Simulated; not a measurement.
# GaClO, PBE: a self-consistent calculation at fixed positions

Program: an electronic-structure code (development build), plane waves with its own PAW datasets. The system is an isolated atom, molecule or cluster in a periodic box.

## Input

Lengths are in Å, energies in eV and positions fractional. Keys for the starting density, mixing and convergence are left out.

```yaml
crystal:
  lattice:
    - [15.635054, 0.0, 0.0]
    - [0.0, 15.635054, 0.0]
    - [0.0, 0.0, 15.635054]
  atoms:
    - { symbol: Ga, position: [0.5, 0.5, 0.5] }
    - { symbol: Cl, position: [0.5, 0.5, 0.638128732] }
    - { symbol: O, position: [0.5, 0.5, 0.386151083] }
kpoints:
  mp_grid: { grid: [1, 1, 1], shift: [0.0, 0.0, 0.0] }
magnetization:
  spin_polarized: false
scf:
  occupations: { method: fermi_dirac }
  lower_state_search: "off"
hamiltonian:
  pseudopotentials: { kind: paw }
  xc: pbe
basis:
  ecutwfc: 420
```

## Result

- Free energy: -5428.5201 eV per cell, -1809.5067 eV per atom (its zero depends on the PAW datasets)
- Energy extrapolated to zero smearing: -5428.5201 eV per cell
- Valence electrons: 26
- k-points at the start of the run: 1
- Spin: not polarised

Electrons near each atom are the smooth valence density's integral over a sphere (radii in Å: Ga 1.40, Cl 1.28, O 0.95). The spheres may overlap, only waves up to 11 Å⁻¹ are summed, and the values aren't ionic charges.

| Atom | Electrons |
|---|---|
| Ga 1 | 12.25 |
| Cl 2 | 6.16 |
| O 3 | 5.43 |

Long-wave Fourier components of the smooth valence density, as its integral over the cell times exp(-iG·r), in electrons:

| h k l | d, Å | Re | Im |
|---|---|---|---|
| 0 0 1 | 15.635 | -21.5 | 1.08 |
| 0 1 0 | 15.635 | -25.5 | 0.00 |
| 1 0 0 | 15.635 | -25.5 | 0.00 |
| 0 1 1 | 11.056 | 21.1 | -1.00 |
| 0 1 -1 | 11.056 | 21.1 | 1.00 |
| 1 0 1 | 11.056 | 21.1 | -1.00 |
| 1 0 -1 | 11.056 | 21.1 | 1.00 |
| 1 1 0 | 11.056 | 25.0 | 0.00 |
| 1 -1 0 | 11.056 | 25.0 | 0.00 |
| 1 1 1 | 9.027 | -20.8 | 0.93 |
| 1 1 -1 | 9.027 | -20.8 | -0.93 |
| 1 -1 1 | 9.027 | -20.8 | 0.93 |
| 1 -1 -1 | 9.027 | -20.8 | -0.93 |
| 0 0 2 | 7.817 | 11.4 | -0.26 |

This state isn't known to be the ground state.
